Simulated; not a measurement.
# Ni3Mn9N3, a composed functional: a self-consistent calculation at fixed positions

Program: an electronic-structure code (development build), plane waves with its own PAW datasets. The cell is a slab in vacuum. It was generated, and needn't be a real material.

## Input

Lengths are in Å, energies in eV and positions fractional. Keys for the starting density, mixing and convergence are left out.

```yaml
crystal:
  lattice:
    - [3.915824, 0.0, 0.0]
    - [0.064984, 5.43691, 0.0]
    - [0.0, 0.0, 20.775248]
  atoms:
    - { symbol: Ni, position: [0.993999, 0.884987, 0.031276] }
    - { symbol: Ni, position: [0.014922, 0.378545, 0.164432] }
    - { symbol: Ni, position: [0.016229, 0.870782, 0.297671] }
    - { symbol: Mn, position: [0.539928, 0.594164, 0.098518] }
    - { symbol: Mn, position: [0.501863, 0.148836, 0.227934] }
    - { symbol: Mn, position: [0.505523, 0.681036, 0.367123] }
    - { symbol: Mn, position: [0.56999, 0.117064, 0.102492] }
    - { symbol: Mn, position: [0.510353, 0.640906, 0.229206] }
    - { symbol: Mn, position: [0.486571, 0.157196, 0.354962] }
    - { symbol: Mn, position: [0.003788, 0.388408, 0.027187] }
    - { symbol: Mn, position: [0.984923, 0.931612, 0.162024] }
    - { symbol: Mn, position: [0.028676, 0.379539, 0.288537] }
    - { symbol: "N", position: [0.498437, 0.370027, 0.032392] }
    - { symbol: "N", position: [0.439275, 0.878483, 0.162777] }
    - { symbol: "N", position: [0.49788, 0.37593, 0.301457] }
kpoints:
  mp_grid: { grid: [5, 4, 1], shift: [0.0, 0.0, 0.0] }
magnetization:
  spin_polarized: false
scf:
  occupations: { method: fermi_dirac }
  lower_state_search: "off"
hamiltonian:
  pseudopotentials: { kind: paw }
  xc: { exchange: { rpbe: 0.17, rpw86: 0.83 }, correlation: pbesol }
basis:
  ecutwfc: 420
```

## Result

- Free energy: -54080.1522 eV per cell, -3605.3435 eV per atom (its zero depends on the PAW datasets)
- Energy extrapolated to zero smearing: -54079.5674 eV per cell
- Valence electrons: 204
- k-points at the start of the run: 11
- Spin: not polarised

Electrons near each atom are the smooth valence density's integral over a sphere (radii in Å: Ni 1.38, Mn 1.40, N 1.02). The spheres may overlap, only waves up to 11 Å⁻¹ are summed, and the values aren't ionic charges.

| Atom | Electrons |
|---|---|
| Ni 1 | 17.22 |
| Ni 2 | 17.63 |
| Ni 3 | 17.45 |
| Mn 4 | 14.89 |
| Mn 5 | 14.95 |
| Mn 6 | 14.15 |
| Mn 7 | 15.11 |
| Mn 8 | 14.81 |
| Mn 9 | 15.16 |
| Mn 10 | 14.61 |
| Mn 11 | 15.14 |
| Mn 12 | 14.96 |
| N 13 | 4.93 |
| N 14 | 5.19 |
| N 15 | 5.35 |

Long-wave Fourier components of the smooth valence density, as the integral over the cell of the density times exp(-iG·r), in electrons:

| h k l | d, Å | Re | Im |
|---|---|---|---|
| 0 0 1 | 20.775 | 55.1 | -145 |
| 0 0 2 | 10.388 | -38.1 | -33.5 |
| 0 0 3 | 6.925 | 25.0 | -12.1 |
| 0 1 0 | 5.437 | 1.12 | -4.97 |
| 0 1 1 | 5.260 | -4.93 | -7.04 |
| 0 1 -1 | 5.260 | 3.22 | -3.10 |
| 0 0 4 | 5.194 | -3.24 | -36.1 |
| 0 1 2 | 4.817 | -7.90 | 2.39 |
| 0 1 -2 | 4.817 | 4.01 | 3.59 |
| 0 1 3 | 4.276 | 0.97 | 2.29 |
| 0 1 -3 | 4.276 | -4.75 | 5.30 |
| 0 0 5 | 4.155 | -0.47 | 2.06 |
| 1 0 0 | 3.916 | -0.60 | 3.17 |
| 1 0 1 | 3.848 | 22.4 | 15.8 |

This state isn't known to be the ground state. Spin polarisation was switched off, and a magnetic state may lie much lower.
